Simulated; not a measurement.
# Cu4Se8, PBE +U: a self-consistent calculation at fixed positions

Program: an electronic-structure code (development build), plane waves with its own PAW datasets. The cell is a known structure type with other elements put in, then strained and with its atoms displaced. It was generated, and needn't be a real material.

## Input

Lengths are in Å, energies in eV and positions fractional. Keys for the starting density, mixing and convergence are left out.

```yaml
crystal:
  lattice:
    - [4.270782, 0.02677, 0.055289]
    - [0.046169, 7.636589, -0.01984]
    - [-0.361769, -0.024457, 7.855964]
  atoms:
    - { symbol: Cu, position: [0.471959, 0.992275, 0.004322], spin: 1.0 }
    - { symbol: Cu, position: [0.507362, 0.493738, 0.001626], spin: 1.0 }
    - { symbol: Se, position: [0.088398, 0.257095, 0.656505] }
    - { symbol: Se, position: [0.932441, 0.755388, 0.345014] }
    - { symbol: Se, position: [0.39495, 0.009065, 0.696947] }
    - { symbol: Se, position: [0.571754, 0.500578, 0.311104] }
    - { symbol: Se, position: [0.62399, 0.014468, 0.298292] }
    - { symbol: Se, position: [0.406819, 0.495601, 0.690739] }
    - { symbol: Cu, position: [0.930531, 0.254529, 0.343984], spin: 1.0 }
    - { symbol: Cu, position: [0.015667, 0.755158, 0.64097], spin: 1.0 }
    - { symbol: Se, position: [0.135146, 0.231401, 0.047823] }
    - { symbol: Se, position: [0.81825, 0.748956, 0.917189] }
kpoints:
  mp_grid: { grid: [4, 3, 3], shift: [0.5, 0.0, 0.0] }
magnetization:
  spin_polarized: true
scf:
  occupations: { method: gaussian, width: 0.072 }
hamiltonian:
  pseudopotentials: { kind: paw }
  xc: pbe
  hubbard:
    sites: [{ species: Cu, l: d, u_eff: 5.81 }]
    projectors: all-electron-ortho-atomic
total_charge: 1
basis:
  ecutwfc: 420
```

## Result

- Free energy: -70259.2551 eV per cell, -5854.9379 eV per atom (its zero depends on the PAW datasets)
- Energy extrapolated to zero smearing: -70259.2451 eV per cell
- Valence electrons: 203
- k-points at the start of the run: 18
- Spin: collinear, with every site's spin moment under 0.01 μB

Electrons near each atom are the smooth valence density's integral over a sphere (radii in Å: Cu 1.40, Se 1.40). The spheres may overlap, only waves up to 11 Å⁻¹ are summed, and the values aren't ionic charges.

| Atom | Electrons |
|---|---|
| Cu 1 | 18.62 |
| Cu 2 | 18.43 |
| Se 3 | 15.08 |
| Se 4 | 14.89 |
| Se 5 | 14.94 |
| Se 6 | 14.86 |
| Se 7 | 14.98 |
| Se 8 | 14.94 |
| Cu 9 | 18.62 |
| Cu 10 | 18.56 |
| Se 11 | 14.83 |
| Se 12 | 14.87 |

Long-wave Fourier components of the smooth valence density, as its integral over the cell times exp(-iG·r), in electrons:

| h k l | d, Å | Re | Im |
|---|---|---|---|
| 0 0 1 | 7.860 | 4.95 | 1.31 |
| 0 1 0 | 7.636 | 1.46 | -2.25 |
| 0 1 -1 | 5.492 | 18.9 | -0.63 |
| 0 1 1 | 5.462 | -12.8 | -2.66 |
| 1 0 0 | 4.269 | -6.41 | 3.49 |
| 0 0 2 | 3.930 | -8.13 | 1.29 |
| 0 2 0 | 3.818 | -0.05 | 0.58 |
| 1 0 -1 | 3.804 | -70.4 | -3.17 |
| 1 1 0 | 3.745 | -19.0 | -1.24 |
| 1 -1 0 | 3.707 | 26.9 | -2.65 |
| 1 0 1 | 3.700 | -1.35 | -2.50 |
| 0 1 -2 | 3.502 | 8.55 | 3.26 |
| 0 1 2 | 3.486 | -9.59 | -1.11 |
| 0 2 -1 | 3.442 | 27.4 | 0.86 |

This state isn't known to be the ground state.
